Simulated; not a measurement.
# F6CrHg, r2SCAN: a self-consistent calculation at fixed positions

Program: an electronic-structure code (development build), plane waves with its own PAW datasets. The cell matches entry 1525284 of the Crystallography Open Database, at 0.982 times its volume per atom.

## Input

Lengths are in Å, energies in eV and positions fractional. Keys for the starting density, mixing and convergence are left out.

```yaml
crystal:
  lattice:
    - [2.54861457, 1.4714472, 4.72646735]
    - [-2.54861457, 1.4714472, 4.72646735]
    - [0.0, -2.94288445, 4.72646735]
  atoms:
    - { symbol: F, position: [0.2385, 0.6185, 0.9285] }
    - { symbol: F, position: [0.9285, 0.2385, 0.6185] }
    - { symbol: F, position: [0.6185, 0.9285, 0.2385] }
    - { symbol: F, position: [0.7615, 0.3815, 0.0715] }
    - { symbol: F, position: [0.0715, 0.7615, 0.3815] }
    - { symbol: F, position: [0.3815, 0.0715, 0.7615] }
    - { symbol: Cr, position: [0.0, 0.0, 0.0] }
    - { symbol: Hg, position: [0.5, 0.5, 0.5] }
kpoints:
  mp_grid: { grid: [4, 4, 4], shift: [0.5, 0.5, 0.5] }
magnetization:
  spin_polarized: true
scf:
  occupations: { method: fermi_dirac }
hamiltonian:
  pseudopotentials: { kind: paw }
  xc: r2scan
total_charge: -1
basis:
  ecutwfc: 500
```

## Result

- Free energy: -22065.0536 eV per cell, -2758.1317 eV per atom (its zero depends on the PAW datasets)
- Energy extrapolated to zero smearing: -22065.0536 eV per cell
- Valence electrons: 77
- k-points at the start of the run: 12
- Spin: collinear
- Total spin moment of the cell: about 3.0 μB

Electrons near each atom are the smooth valence density's integral over a sphere (radii in Å: F 0.96, Cr 1.40, Hg 1.40). The spheres may overlap, only waves up to 11 Å⁻¹ are summed, and the values aren't ionic charges. The spin moments are the program's own, from other spheres that don't overlap.

| Atom | Electrons | Spin moment, μB |
|---|---|---|
| F 1 | 6.78 | 0.02 |
| F 2 | 6.78 | 0.02 |
| F 3 | 6.78 | 0.02 |
| F 4 | 6.78 | 0.02 |
| F 5 | 6.78 | 0.02 |
| F 6 | 6.78 | 0.02 |
| Cr 7 | 14.71 | 2.35 |
| Hg 8 | 18.54 | 0.00 |

Long-wave Fourier components of the smooth valence density, as its integral over the cell times exp(-iG·r), in electrons:

| h k l | d, Å | Re | Im |
|---|---|---|---|
| 1 1 1 | 4.726 | 3.84 | 0.00 |
| 0 1 0 | 4.215 | -1.47 | 0.00 |
| 1 0 0 | 4.215 | -1.47 | 0.00 |
| 0 0 1 | 4.215 | -1.47 | 0.00 |
| 0 1 1 | 3.747 | 26.8 | 0.00 |
| 1 0 1 | 3.747 | 26.8 | 0.00 |
| 1 1 0 | 3.747 | 26.8 | 0.00 |
| 1 1 2 | 2.764 | 19.8 | 0.00 |
| 1 2 1 | 2.764 | 19.8 | 0.00 |
| 2 1 1 | 2.764 | 19.8 | 0.00 |
| 1 -1 0 | 2.549 | 4.51 | 0.00 |
| 0 1 -1 | 2.549 | 4.51 | 0.00 |
| 1 0 -1 | 2.549 | 4.51 | 0.00 |
| 1 2 2 | 2.386 | -3.83 | 0.00 |

This state isn't known to be the ground state.
